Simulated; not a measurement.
# O6B2Sc2, PBE: a self-consistent calculation at fixed positions

Program: an electronic-structure code (development build), plane waves with its own PAW datasets. The cell is strained, with displaced atoms. It was generated, and needn't be a real material.

## Input

Lengths are in Å, energies in eV and positions fractional. Keys for the starting density, mixing and convergence are left out.

```yaml
crystal:
  lattice:
    - [4.65436, -0.131814, 0.127489]
    - [-2.441334, 4.253799, -0.099402]
    - [-2.228631, 1.417754, 5.091611]
  atoms:
    - { symbol: O, position: [0.955789, 0.749801, 0.757469] }
    - { symbol: O, position: [0.239938, 0.460126, 0.747461] }
    - { symbol: O, position: [0.535368, 0.036573, 0.746894] }
    - { symbol: O, position: [0.038281, 0.254158, 0.252176] }
    - { symbol: O, position: [0.747302, 0.538058, 0.25633] }
    - { symbol: O, position: [0.452245, 0.958395, 0.244235] }
    - { symbol: B, position: [0.253, 0.747752, 0.744311] }
    - { symbol: B, position: [0.735958, 0.251638, 0.25825] }
    - { symbol: Sc, position: [0.006789, 0.997627, 0.992734] }
    - { symbol: Sc, position: [0.495392, 0.499897, 0.505395] }
kpoints:
  mp_grid: { grid: [5, 5, 4], shift: [0.5, 0.0, 0.5] }
magnetization:
  spin_polarized: false
scf:
  occupations: { method: fermi_dirac }
  lower_state_search: "off"
hamiltonian:
  pseudopotentials: { kind: paw }
  xc: pbe
basis:
  ecutwfc: 420
```

## Result

- Free energy: -8002.8913 eV per cell, -800.2891 eV per atom (its zero depends on the PAW datasets)
- Energy extrapolated to zero smearing: -8002.8913 eV per cell
- Valence electrons: 64
- k-points at the start of the run: 50
- Spin: not polarised

Electrons near each atom are the smooth valence density's integral over a sphere (radii in Å: O 0.95, B 1.15, Sc 1.40). The spheres may overlap, only waves up to 11 Å⁻¹ are summed, and the values aren't ionic charges.

| Atom | Electrons |
|---|---|
| O 1 | 5.90 |
| O 2 | 5.94 |
| O 3 | 5.93 |
| O 4 | 5.87 |
| O 5 | 5.92 |
| O 6 | 5.92 |
| B 7 | 5.35 |
| B 8 | 5.28 |
| Sc 9 | 9.89 |
| Sc 10 | 9.90 |

Long-wave Fourier components of the smooth valence density, as the integral over the cell of the density times exp(-iG·r), in electrons:

| h k l | d, Å | Re | Im |
|---|---|---|---|
| 0 0 1 | 5.161 | -0.21 | 0.64 |
| 0 1 0 | 4.053 | -0.18 | 0.20 |
| 1 -1 -1 | 3.962 | 0.41 | -1.38 |
| 1 0 0 | 3.881 | 0.09 | -0.74 |
| 1 -1 0 | 3.750 | 6.08 | -0.39 |
| 0 1 1 | 3.657 | 6.55 | 0.77 |
| 1 0 -1 | 3.478 | 6.46 | -0.63 |
| 0 1 -1 | 2.862 | 19.0 | 0.19 |
| 1 0 1 | 2.826 | 18.2 | 0.16 |
| 1 -1 -2 | 2.759 | 17.4 | -0.85 |
| 0 0 2 | 2.581 | -15.4 | 0.40 |
| 1 -1 1 | 2.552 | -0.35 | -0.21 |
| 0 1 2 | 2.471 | -0.08 | 0.23 |
| 1 -2 -1 | 2.451 | 1.34 | -0.60 |

This state isn't known to be the ground state.
